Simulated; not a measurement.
# Na8O8Pt4, r2SCAN: a self-consistent calculation at fixed positions

Program: an electronic-structure code (development build), plane waves with its own PAW datasets. The cell is a slab in vacuum. It was generated, and needn't be a real material.

## Input

Lengths are in Å, energies in eV and positions fractional. Keys for the starting density, mixing and convergence are left out.

```yaml
crystal:
  lattice:
    - [5.507957, 0.0, 0.0]
    - [1.791389, -4.099388, 0.0]
    - [0.0, 0.0, 27.73240628]
  atoms:
    - { symbol: Na, position: [0.456605, 0.286056, 0.34307879] }
    - { symbol: Na, position: [0.68153, 0.222013, 0.45823966] }
    - { symbol: Na, position: [0.842187, 0.090757, 0.56137116] }
    - { symbol: Na, position: [0.103216, 0.947585, 0.65324709] }
    - { symbol: Na, position: [0.807614, 0.605228, 0.38503849] }
    - { symbol: Na, position: [0.02089, 0.523252, 0.49103607] }
    - { symbol: Na, position: [0.212077, 0.448416, 0.58551144] }
    - { symbol: Na, position: [0.461283, 0.353855, 0.69303623] }
    - { symbol: O, position: [0.41099, 0.762243, 0.35516687] }
    - { symbol: O, position: [0.626947, 0.717091, 0.46088395] }
    - { symbol: O, position: [0.775545, 0.630912, 0.55261311] }
    - { symbol: O, position: [0.979478, 0.512394, 0.65866858] }
    - { symbol: O, position: [0.948759, 0.041019, 0.37858472] }
    - { symbol: O, position: [0.125269, 0.967624, 0.48342853] }
    - { symbol: O, position: [0.294319, 0.88694, 0.58447835] }
    - { symbol: O, position: [0.543526, 0.824817, 0.69349937] }
    - { symbol: Pt, position: [0.032396, 0.971823, 0.30650063] }
    - { symbol: Pt, position: [0.222762, 0.87159, 0.42695661] }
    - { symbol: Pt, position: [0.408079, 0.793683, 0.51808401] }
    - { symbol: Pt, position: [0.625842, 0.706882, 0.62059582] }
kpoints:
  mp_grid: { grid: [4, 5, 1], shift: [0.0, 0.0, 0.0] }
magnetization:
  spin_polarized: false
scf:
  occupations: { method: fermi_dirac }
  lower_state_search: "off"
hamiltonian:
  pseudopotentials: { kind: paw }
  xc: r2scan
efield:
  axis: 3
  dipole_correction: true
  amplitude: 0.249
basis:
  ecutwfc: 500
```

## Result

- Free energy: -66596.3810 eV per cell, -3329.8190 eV per atom (its zero depends on the PAW datasets)
- Energy extrapolated to zero smearing: -66596.1683 eV per cell
- Valence electrons: 192
- k-points at the start of the run: 11
- Spin: not polarised

Electrons near each atom are the smooth valence density's integral over a sphere (radii in Å: Na 1.40, O 0.95, Pt 1.40). The spheres may overlap, only waves up to 11 Å⁻¹ are summed, and the values aren't ionic charges.

| Atom | Electrons |
|---|---|
| Na 1 | 8.43 |
| Na 2 | 8.54 |
| Na 3 | 8.48 |
| Na 4 | 8.53 |
| Na 5 | 8.51 |
| Na 6 | 8.71 |
| Na 7 | 8.56 |
| Na 8 | 8.35 |
| O 9 | 5.58 |
| O 10 | 5.77 |
| O 11 | 5.75 |
| O 12 | 5.56 |
| O 13 | 5.69 |
| O 14 | 6.29 |
| O 15 | 5.84 |
| O 16 | 5.51 |
| Pt 17 | 16.75 |
| Pt 18 | 18.01 |
| Pt 19 | 18.12 |
| Pt 20 | 17.30 |

Long-wave Fourier components of the smooth valence density, as its integral over the cell times exp(-iG·r), in electrons:

| h k l | d, Å | Re | Im |
|---|---|---|---|
| 0 0 1 | 27.732 | -142 | 1.73 |
| 0 0 2 | 13.866 | 40.6 | -4.14 |
| 0 0 3 | 9.244 | 25.5 | 4.81 |
| 0 0 4 | 6.933 | -21.4 | -1.42 |
| 0 0 5 | 5.546 | -11.8 | -3.91 |
| 1 0 0 | 5.047 | -1.09 | -10.1 |
| 1 0 1 | 4.965 | -3.38 | -10.8 |
| 1 0 -1 | 4.965 | 7.03 | 25.0 |
| 1 0 2 | 4.743 | 2.97 | 10.7 |
| 1 0 -2 | 4.743 | -8.28 | -14.5 |
| 0 0 6 | 4.622 | 21.2 | 6.92 |
| 1 0 3 | 4.430 | -0.32 | 6.73 |
| 1 0 -3 | 4.430 | 3.98 | -4.49 |
| 0 1 0 | 4.099 | 17.4 | 41.8 |

This state isn't known to be the ground state.
